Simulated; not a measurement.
# Hg2Bi4S7Se, PBE: a self-consistent calculation at fixed positions

Program: an electronic-structure code (development build), plane waves with its own PAW datasets. The cell is a crystal's, with a point defect. It was generated, and needn't be a real material.

## Input

Lengths are in Å, energies in eV and positions fractional. Keys for the starting density, mixing and convergence are left out.

```yaml
crystal:
  lattice:
    - [-0.001508, 4.058942, 0.000623]
    - [7.089185, -2.032102, 0.005872]
    - [-0.47069, 2.027752, -12.327679]
  atoms:
    - { symbol: Hg, position: [0.991145, 0.021404, 0.981661] }
    - { symbol: Hg, position: [0.032838, 0.495073, 0.513299] }
    - { symbol: Bi, position: [0.266606, 0.092147, 0.639925] }
    - { symbol: Bi, position: [0.847925, 0.918281, 0.360698] }
    - { symbol: Bi, position: [0.426124, 0.593361, 0.843587] }
    - { symbol: Bi, position: [0.723995, 0.429346, 0.140454] }
    - { symbol: S, position: [0.711163, 0.292644, 0.946635] }
    - { symbol: Se, position: [0.334882, 0.71387, 0.066384] }
    - { symbol: S, position: [0.051934, 0.843984, 0.812695] }
    - { symbol: S, position: [0.070721, 0.182687, 0.147961] }
    - { symbol: S, position: [0.587963, 0.782791, 0.567945] }
    - { symbol: S, position: [0.376973, 0.200298, 0.423585] }
    - { symbol: S, position: [0.846719, 0.37674, 0.680252] }
    - { symbol: S, position: [0.149722, 0.619378, 0.348858] }
kpoints:
  mp_grid: { grid: [5, 3, 2], shift: [0.5, 0.0, 0.0] }
magnetization:
  spin_polarized: false
scf:
  occupations: { method: fermi_dirac, width: 0.0575 }
  lower_state_search: "off"
hamiltonian:
  pseudopotentials: { kind: paw }
  xc: pbe
total_charge: -2
basis:
  ecutwfc: 420
```

## Result

- Free energy: -88979.6600 eV per cell, -6355.6900 eV per atom (its zero depends on the PAW datasets)
- Energy extrapolated to zero smearing: -88979.6208 eV per cell
- Valence electrons: 160
- k-points at the start of the run: 16
- Spin: not polarised

Electrons near each atom are the smooth valence density's integral over a sphere (radii in Å: Hg 1.40, Bi 1.40, S 1.32, Se 1.40). The spheres may overlap, only waves up to 11 Å⁻¹ are summed, and the values aren't ionic charges.

| Atom | Electrons |
|---|---|
| Hg 1 | 18.75 |
| Hg 2 | 18.90 |
| Bi 3 | 12.70 |
| Bi 4 | 12.69 |
| Bi 5 | 12.72 |
| Bi 6 | 12.80 |
| S 7 | 5.34 |
| Se 8 | 15.00 |
| S 9 | 5.40 |
| S 10 | 5.46 |
| S 11 | 5.24 |
| S 12 | 5.26 |
| S 13 | 5.44 |
| S 14 | 5.44 |

Long-wave Fourier components of the smooth valence density, as its integral over the cell times exp(-iG·r), in electrons:

| h k l | d, Å | Re | Im |
|---|---|---|---|
| 0 0 1 | 12.328 | 7.89 | 1.23 |
| 0 1 0 | 7.083 | -5.09 | 6.94 |
| 0 1 -1 | 6.247 | 5.76 | 3.96 |
| 0 0 2 | 6.164 | 32.9 | -7.26 |
| 0 1 1 | 6.041 | 9.67 | 7.04 |
| 0 1 -2 | 4.742 | 14.7 | -7.67 |
| 0 1 2 | 4.562 | -12.4 | 10.9 |
| 0 0 3 | 4.109 | 3.24 | -7.95 |
| 1 -1 1 | 3.861 | 15.4 | 10.8 |
| 1 0 0 | 3.860 | 21.5 | -9.21 |
| 1 -1 0 | 3.849 | 2.78 | 6.72 |
| 1 0 1 | 3.847 | 3.13 | -3.69 |
| 0 1 -3 | 3.616 | 36.1 | -6.89 |
| 0 2 0 | 3.542 | 22.6 | -8.34 |

This state isn't known to be the ground state.
